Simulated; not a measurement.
# Co3B2Ce, r2SCAN: a self-consistent calculation at fixed positions

Program: an electronic-structure code (development build), plane waves with its own PAW datasets. The cell is strained, with displaced atoms. It was generated, and needn't be a real material.

## Input

Lengths are in Å, energies in eV and positions fractional. Keys for the starting density, mixing and convergence are left out.

```yaml
crystal:
  lattice:
    - [5.13562415, 0.02819859, -0.00788409]
    - [-2.5433914, 4.42035496, -0.00529977]
    - [-0.00473263, -0.00640588, 3.0713324]
  atoms:
    - { symbol: Co, position: [0.47696719, 0.97274785, 0.48022224] }
    - { symbol: Co, position: [0.49728651, 0.50103713, 0.53572735] }
    - { symbol: Co, position: [0.98241994, 0.47377202, 0.48430563] }
    - { symbol: B, position: [0.29861799, 0.64661807, 0.0094056] }
    - { symbol: B, position: [0.67385091, 0.35123868, 0.96182157] }
    - { symbol: Ce, position: [0.98355987, 0.97897671, 0.02531904] }
kpoints:
  mp_grid: { grid: [4, 4, 6], shift: [0.0, 0.5, 0.0] }
magnetization:
  spin_polarized: false
scf:
  occupations: { method: fermi_dirac }
  lower_state_search: "off"
hamiltonian:
  pseudopotentials: { kind: paw }
  xc: r2scan
basis:
  ecutwfc: 500
```

## Result

- Free energy: -22299.2349 eV per cell, -3716.5391 eV per atom (its zero depends on the PAW datasets)
- Energy extrapolated to zero smearing: -22299.1788 eV per cell
- Valence electrons: 69
- k-points at the start of the run: 48
- Spin: not polarised

Electrons near each atom are the smooth valence density's integral over a sphere (radii in Å: Co 1.39, B 1.15, Ce 1.40). The spheres may overlap, only waves up to 11 Å⁻¹ are summed, and the values aren't ionic charges.

| Atom | Electrons |
|---|---|
| Co 1 | 17.11 |
| Co 2 | 17.26 |
| Co 3 | 17.37 |
| B 4 | 2.92 |
| B 5 | 2.95 |
| Ce 6 | 9.46 |

Long-wave Fourier components of the smooth valence density, as its integral over the cell times exp(-iG·r), in electrons:

| h k l | d, Å | Re | Im |
|---|---|---|---|
| 1 0 0 | 4.465 | -8.78 | -0.10 |
| 0 1 0 | 4.434 | -9.81 | 1.18 |
| 1 -1 0 | 4.423 | -9.33 | 1.14 |
| 0 0 1 | 3.071 | -30.4 | -0.47 |
| 1 1 0 | 2.574 | -5.49 | -5.73 |
| 2 -1 0 | 2.568 | -6.46 | 0.85 |
| 1 -2 0 | 2.550 | -6.49 | -0.90 |
| 1 0 -1 | 2.536 | 13.7 | 3.70 |
| 0 1 -1 | 2.530 | 12.8 | 3.76 |
| 1 0 1 | 2.525 | 13.1 | -2.10 |
| 1 -1 -1 | 2.523 | 13.4 | -5.89 |
| 1 -1 1 | 2.522 | 14.0 | 3.24 |
| 0 1 1 | 2.520 | 13.4 | -3.19 |
| 2 0 0 | 2.233 | 31.8 | 5.92 |

This state isn't known to be the ground state.
